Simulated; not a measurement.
# NaMo2As2, r2SCAN: a self-consistent calculation at fixed positions

Program: an electronic-structure code (development build), plane waves with its own PAW datasets. The cell is a known structure type with other elements put in, at an estimated volume. It was generated, and needn't be a real material.

## Input

Lengths are in Å, energies in eV and positions fractional. Keys for the starting density, mixing and convergence are left out.

```yaml
crystal:
  lattice:
    - [3.7778858, 0.0, 0.0]
    - [-1.8889429, 3.27174739, 0.0]
    - [-1.8889429, 1.09057911, 8.67014444]
  atoms:
    - { symbol: Na, position: [0.0, 0.0, 0.0] }
    - { symbol: Mo, position: [0.2103, 0.7897, 0.6309] }
    - { symbol: Mo, position: [0.7897, 0.2103, 0.3691] }
    - { symbol: As, position: [0.4074, 0.5926, 0.2222] }
    - { symbol: As, position: [0.5926, 0.4074, 0.7778] }
kpoints:
  mp_grid: { grid: [6, 6, 2], shift: [0.5, 0.5, 0.0] }
magnetization:
  spin_polarized: false
scf:
  occupations: { method: fermi_dirac }
  lower_state_search: "off"
hamiltonian:
  pseudopotentials: { kind: paw }
  xc: r2scan
basis:
  ecutwfc: 500
```

## Result

- Free energy: -21151.4135 eV per cell, -4230.2827 eV per atom (its zero depends on the PAW datasets)
- Energy extrapolated to zero smearing: -21151.3382 eV per cell
- Valence electrons: 67
- k-points at the start of the run: 24
- Spin: not polarised

Electrons near each atom are the smooth valence density's integral over a sphere (radii in Å: Na 1.40, Mo 1.40, As 1.40). The spheres may overlap, only waves up to 11 Å⁻¹ are summed, and the values aren't ionic charges.

| Atom | Electrons |
|---|---|
| Na 1 | 8.33 |
| Mo 2 | 12.38 |
| Mo 3 | 12.38 |
| As 4 | 14.32 |
| As 5 | 14.32 |

Long-wave Fourier components of the smooth valence density, as its integral over the cell times exp(-iG·r), in electrons:

| h k l | d, Å | Re | Im |
|---|---|---|---|
| 0 0 1 | 8.670 | -4.11 | 0.00 |
| 0 0 2 | 4.335 | -16.9 | 0.00 |
| 0 1 0 | 3.246 | -6.79 | 0.00 |
| 1 0 0 | 3.246 | -6.79 | 0.00 |
| 1 -1 -1 | 3.246 | -6.79 | 0.00 |
| 0 1 1 | 3.173 | 0.87 | 0.00 |
| 1 0 -1 | 3.173 | 0.87 | 0.00 |
| 1 -1 0 | 3.173 | 0.88 | 0.00 |
| 0 1 -1 | 2.923 | 1.02 | 0.00 |
| 1 0 1 | 2.923 | 1.02 | 0.00 |
| 1 -1 -2 | 2.923 | 1.03 | 0.00 |
| 0 0 3 | 2.890 | 8.07 | 0.00 |
| 0 1 2 | 2.769 | 38.1 | 0.00 |
| 1 0 -2 | 2.769 | 38.1 | 0.00 |

This state isn't known to be the ground state.
